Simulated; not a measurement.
# K2PtCl6, PBE: a self-consistent calculation at fixed positions

Program: an electronic-structure code (development build), plane waves with its own PAW datasets. The cell is disordered. It was generated, and needn't be a real material.

## Input

Lengths are in Å, energies in eV and positions fractional. Keys for the starting density, mixing and convergence are left out.

```yaml
crystal:
  lattice:
    - [6.369944, 1.51317, 0.227458]
    - [0.157874, 7.154146, -0.762741]
    - [0.865215, -0.439115, 5.730985]
  atoms:
    - { symbol: K, position: [0.861916, 0.671157, 0.506097] }
    - { symbol: K, position: [0.609538, 0.203417, 0.382243] }
    - { symbol: Pt, position: [0.121435, 0.426067, 0.904863] }
    - { symbol: Cl, position: [0.374004, 0.673649, 0.417793] }
    - { symbol: Cl, position: [0.114386, 0.993805, 0.712128] }
    - { symbol: Cl, position: [0.460223, 0.082824, 0.880317] }
    - { symbol: Cl, position: [0.668452, 0.479172, 0.99477] }
    - { symbol: Cl, position: [0.376656, 0.751445, 0.894205] }
    - { symbol: Cl, position: [0.132578, 0.133518, 0.225331] }
kpoints:
  mp_grid: { grid: [3, 3, 3], shift: [0.0, 0.0, 0.5] }
magnetization:
  spin_polarized: false
scf:
  occupations: { method: fermi_dirac }
  lower_state_search: "off"
hamiltonian:
  pseudopotentials: { kind: paw }
  xc: pbe
basis:
  ecutwfc: 420
```

## Result

- Free energy: -22076.2999 eV per cell, -2452.9222 eV per atom (its zero depends on the PAW datasets)
- Energy extrapolated to zero smearing: -22076.1392 eV per cell
- Valence electrons: 78
- k-points at the start of the run: 14
- Spin: not polarised

Electrons near each atom are the smooth valence density's integral over a sphere (radii in Å: K 1.40, Pt 1.40, Cl 1.28). The spheres may overlap, only waves up to 11 Å⁻¹ are summed, and the values aren't ionic charges.

| Atom | Electrons |
|---|---|
| K 1 | 7.80 |
| K 2 | 7.80 |
| Pt 3 | 16.46 |
| Cl 4 | 6.09 |
| Cl 5 | 6.02 |
| Cl 6 | 6.14 |
| Cl 7 | 6.05 |
| Cl 8 | 6.02 |
| Cl 9 | 6.08 |

Long-wave Fourier components of the smooth valence density, as the integral over the cell of the density times exp(-iG·r), in electrons:

| h k l | d, Å | Re | Im |
|---|---|---|---|
| 0 1 0 | 6.792 | -9.16 | -4.56 |
| 1 0 0 | 6.199 | 1.85 | -13.6 |
| 0 0 1 | 5.588 | 9.08 | 8.68 |
| 1 1 0 | 5.406 | -7.60 | -5.47 |
| 0 1 -1 | 4.892 | -5.21 | -7.07 |
| 1 0 1 | 4.681 | 10.5 | -6.37 |
| 1 -1 0 | 4.043 | -5.74 | 0.36 |
| 0 1 1 | 3.904 | -12.1 | -11.5 |
| 1 1 1 | 3.900 | -8.58 | -14.5 |
| 1 1 -1 | 3.871 | -9.15 | 1.80 |
| 1 -1 1 | 3.810 | -7.70 | 7.34 |
| 1 0 -1 | 3.767 | -5.92 | -16.2 |
| 1 2 0 | 3.415 | 15.6 | 3.91 |
| 0 2 0 | 3.396 | 2.66 | -7.74 |

This state isn't known to be the ground state.
